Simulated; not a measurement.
# Ga2Cu, a composed functional: a self-consistent calculation at fixed positions

Program: an electronic-structure code (development build), plane waves with its own PAW datasets. The cell is strained, with displaced atoms. It was generated, and needn't be a real material.

## Input

Lengths are in Å, energies in eV and positions fractional. Keys for the starting density, mixing and convergence are left out.

```yaml
crystal:
  lattice:
    - [2.857042, -0.032953, -0.025756]
    - [-0.032953, 2.653428, 0.040927]
    - [-0.05314, 0.084442, 6.027217]
  atoms:
    - { symbol: Ga, position: [0.476051, 0.501928, 0.310758], spin: 0.0 }
    - { symbol: Ga, position: [0.54201, 0.484664, 0.716784], spin: 0.0 }
    - { symbol: Cu, position: [0.022485, 0.955138, 0.993409], spin: 1.0 }
kpoints:
  mp_grid: { grid: [4, 4, 2], shift: [0, 0, 0] }
magnetization:
  spin_polarized: true
scf:
  occupations: { method: fermi_dirac }
hamiltonian:
  pseudopotentials: { kind: paw }
  xc:
    exchange: pbe
    correlation: pbe
    exx: { coeff: 0.194, omega: 0.257 }
basis:
  ecutwfc: 420
```

## Result

The hybrid ran on the mesh above. Its free energy and density were then corrected to a 6×7×3 mesh, by adding the change that a PBE run showed between the two meshes.

- Free energy: -14191.2212 eV per cell, -4730.4071 eV per atom (its zero depends on the PAW datasets)
- Valence electrons: 45
- k-points at the start of the run: 20
- Spin: collinear, with every site's spin moment under 0.01 μB

Electrons near each atom are the smooth valence density's integral over a sphere (radii in Å: Ga 1.40, Cu 1.40). The spheres may overlap, only waves up to 11 Å⁻¹ are summed, and the values aren't ionic charges.

| Atom | Electrons |
|---|---|
| Ga 1 | 12.09 |
| Ga 2 | 12.22 |
| Cu 3 | 18.73 |

Long-wave Fourier components of the smooth valence density, as its integral over the cell times exp(-iG·r), in electrons:

| h k l | d, Å | Re | Im |
|---|---|---|---|
| 0 0 1 | 6.024 | 10.9 | 1.32 |
| 0 0 2 | 3.012 | -0.28 | 3.82 |
| 1 0 0 | 2.856 | -3.13 | -1.03 |
| 0 1 0 | 2.652 | -3.65 | 3.12 |
| 1 0 -1 | 2.598 | 21.4 | -2.23 |
| 1 0 1 | 2.564 | 14.9 | -1.55 |
| 0 1 1 | 2.454 | 18.0 | 3.94 |
| 0 1 -1 | 2.402 | 16.3 | 3.58 |
| 1 0 -2 | 2.091 | 21.4 | -1.46 |
| 1 0 2 | 2.055 | 24.3 | -3.65 |
| 0 1 2 | 2.020 | 21.7 | 2.64 |
| 0 0 3 | 2.008 | 21.6 | -1.32 |
| 1 -1 0 | 1.967 | 23.4 | -5.92 |
| 0 1 -2 | 1.962 | 22.4 | 4.70 |

This state isn't known to be the ground state.
